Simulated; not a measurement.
# Sn4Ir3, HSE06: a self-consistent calculation at fixed positions

Program: an electronic-structure code (development build), plane waves with its own PAW datasets. The cell is a known structure type with other elements put in, at an estimated volume. It was generated, and needn't be a real material.

## Input

Lengths are in Å, energies in eV and positions fractional. Keys for the starting density, mixing and convergence are left out.

```yaml
crystal:
  lattice:
    - [0.0, 4.220943, 0.0]
    - [6.349089, -2.110472, 0.0]
    - [1.404326, 0.0, -5.241008]
  atoms:
    - { symbol: Sn, position: [0.1718, 0.3436, 0.1877] }
    - { symbol: Sn, position: [0.8282, 0.6564, 0.8123] }
    - { symbol: Ir, position: [0.0, 0.0, 0.0] }
    - { symbol: Sn, position: [0.4286, 0.8572, 0.3136] }
    - { symbol: Sn, position: [0.5714, 0.1428, 0.6864] }
    - { symbol: Ir, position: [0.2147, 0.4294, 0.6631] }
    - { symbol: Ir, position: [0.7853, 0.5706, 0.3369] }
kpoints:
  mp_grid: { grid: [3, 2, 2], shift: [0, 0, 0] }
magnetization:
  spin_polarized: false
scf:
  occupations: { method: fermi_dirac, width: 0.0347 }
hamiltonian:
  pseudopotentials: { kind: paw }
  xc: hse06
basis:
  ecutwfc: 420
```

## Result

The hybrid ran on the mesh above. Its free energy and density were then corrected to a 5×3×4 mesh, by adding the change that a PBE run showed between the two meshes.

- Free energy: -59926.1141 eV per cell, -8560.8734 eV per atom (its zero depends on the PAW datasets)
- Valence electrons: 107
- k-points at the start of the run: 8
- Spin: not polarised

Electrons near each atom are the smooth valence density's integral over a sphere (radii in Å: Sn 1.40, Ir 1.40). The spheres may overlap, only waves up to 11 Å⁻¹ are summed, and the values aren't ionic charges.

| Atom | Electrons |
|---|---|
| Sn 1 | 12.33 |
| Sn 2 | 12.33 |
| Ir 3 | 16.15 |
| Sn 4 | 12.32 |
| Sn 5 | 12.32 |
| Ir 6 | 16.14 |
| Ir 7 | 16.14 |

Long-wave Fourier components of the smooth valence density, as its integral over the cell times exp(-iG·r), in electrons:

| h k l | d, Å | Re | Im |
|---|---|---|---|
| 0 1 0 | 6.133 | -10.3 | 0.00 |
| 0 0 1 | 5.241 | -0.68 | 0.00 |
| 0 1 1 | 4.618 | 25.1 | 0.00 |
| 1 0 0 | 3.991 | 9.45 | 0.00 |
| 1 -1 0 | 3.991 | 9.45 | 0.00 |
| 0 1 -1 | 3.556 | 6.37 | 0.00 |
| 1 -1 -1 | 3.313 | 14.7 | 0.00 |
| 1 0 1 | 3.313 | 14.7 | 0.00 |
| 0 2 0 | 3.066 | 13.2 | 0.00 |
| 1 0 -1 | 3.054 | 19.7 | 0.00 |
| 1 -1 1 | 3.054 | 19.7 | 0.00 |
| 0 2 1 | 3.008 | 17.6 | 0.00 |
| 1 1 0 | 2.937 | -21.7 | 0.00 |
| 1 -2 0 | 2.937 | -21.7 | 0.00 |

This state isn't known to be the ground state.
